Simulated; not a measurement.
# Sn4Sb4, a composed functional: a self-consistent calculation at fixed positions

Program: an electronic-structure code (development build), plane waves with its own PAW datasets. The cell is strained, with displaced atoms. It was generated, and needn't be a real material.

## Input

Lengths are in Å, energies in eV and positions fractional. Keys for the starting density, mixing and convergence are left out.

```yaml
crystal:
  lattice:
    - [6.119983, -0.044516, -0.007395]
    - [0.021713, 6.084543, -0.048887]
    - [0.058356, 0.015851, 6.093336]
  atoms:
    - { symbol: Sn, position: [0.991821, 0.013796, 0.015238] }
    - { symbol: Sn, position: [0.494367, 0.509498, 0.009866] }
    - { symbol: Sn, position: [0.992157, 0.502721, 0.512724] }
    - { symbol: Sn, position: [0.492333, 0.002542, 0.488934] }
    - { symbol: Sb, position: [0.498232, 0.497474, 0.511285] }
    - { symbol: Sb, position: [0.015479, 2.0e-06, 0.514063] }
    - { symbol: Sb, position: [0.495729, 0.011045, 0.996423] }
    - { symbol: Sb, position: [0.013947, 0.498349, 0.00486] }
kpoints:
  mp_grid: { grid: [3, 3, 3], shift: [0.5, 0.0, 0.0] }
magnetization:
  spin_polarized: false
scf:
  occupations: { method: fermi_dirac, width: 0.0858 }
  lower_state_search: "off"
hamiltonian:
  pseudopotentials: { kind: paw }
  xc: { exchange: r2scan, correlation: pbe }
basis:
  ecutwfc: 500
```

## Result

- Free energy: -50147.6906 eV per cell, -6268.4613 eV per atom (its zero depends on the PAW datasets)
- Energy extrapolated to zero smearing: -50147.6625 eV per cell
- Valence electrons: 116
- k-points at the start of the run: 14
- Spin: not polarised

Electrons near each atom are the smooth valence density's integral over a sphere (radii in Å: Sn 1.40, Sb 1.40). The spheres may overlap, only waves up to 11 Å⁻¹ are summed, and the values aren't ionic charges.

| Atom | Electrons |
|---|---|
| Sn 1 | 12.12 |
| Sn 2 | 12.12 |
| Sn 3 | 12.12 |
| Sn 4 | 12.13 |
| Sb 5 | 13.09 |
| Sb 6 | 13.10 |
| Sb 7 | 13.09 |
| Sb 8 | 13.10 |

Long-wave Fourier components of the smooth valence density, as its integral over the cell times exp(-iG·r), in electrons:

| h k l | d, Å | Re | Im |
|---|---|---|---|
| 1 0 0 | 6.120 | -0.11 | -2.66 |
| 0 0 1 | 6.093 | 0.06 | 0.19 |
| 0 1 0 | 6.085 | -0.05 | -1.53 |
| 1 0 1 | 4.336 | 0.04 | 0.88 |
| 1 -1 0 | 4.323 | -0.05 | -0.07 |
| 0 1 -1 | 4.317 | -0.03 | 0.09 |
| 1 1 0 | 4.307 | -0.02 | -0.72 |
| 1 0 -1 | 4.300 | -0.03 | -0.71 |
| 0 1 1 | 4.294 | -0.12 | -2.09 |
| 1 -1 1 | 3.542 | -3.09 | 4.53 |
| 1 1 1 | 3.521 | -3.27 | 2.09 |
| 1 1 -1 | 3.514 | -3.34 | 1.83 |
| 1 -1 -1 | 3.510 | -3.71 | 4.22 |
| 2 0 0 | 3.060 | 68.7 | 0.40 |

This state isn't known to be the ground state.
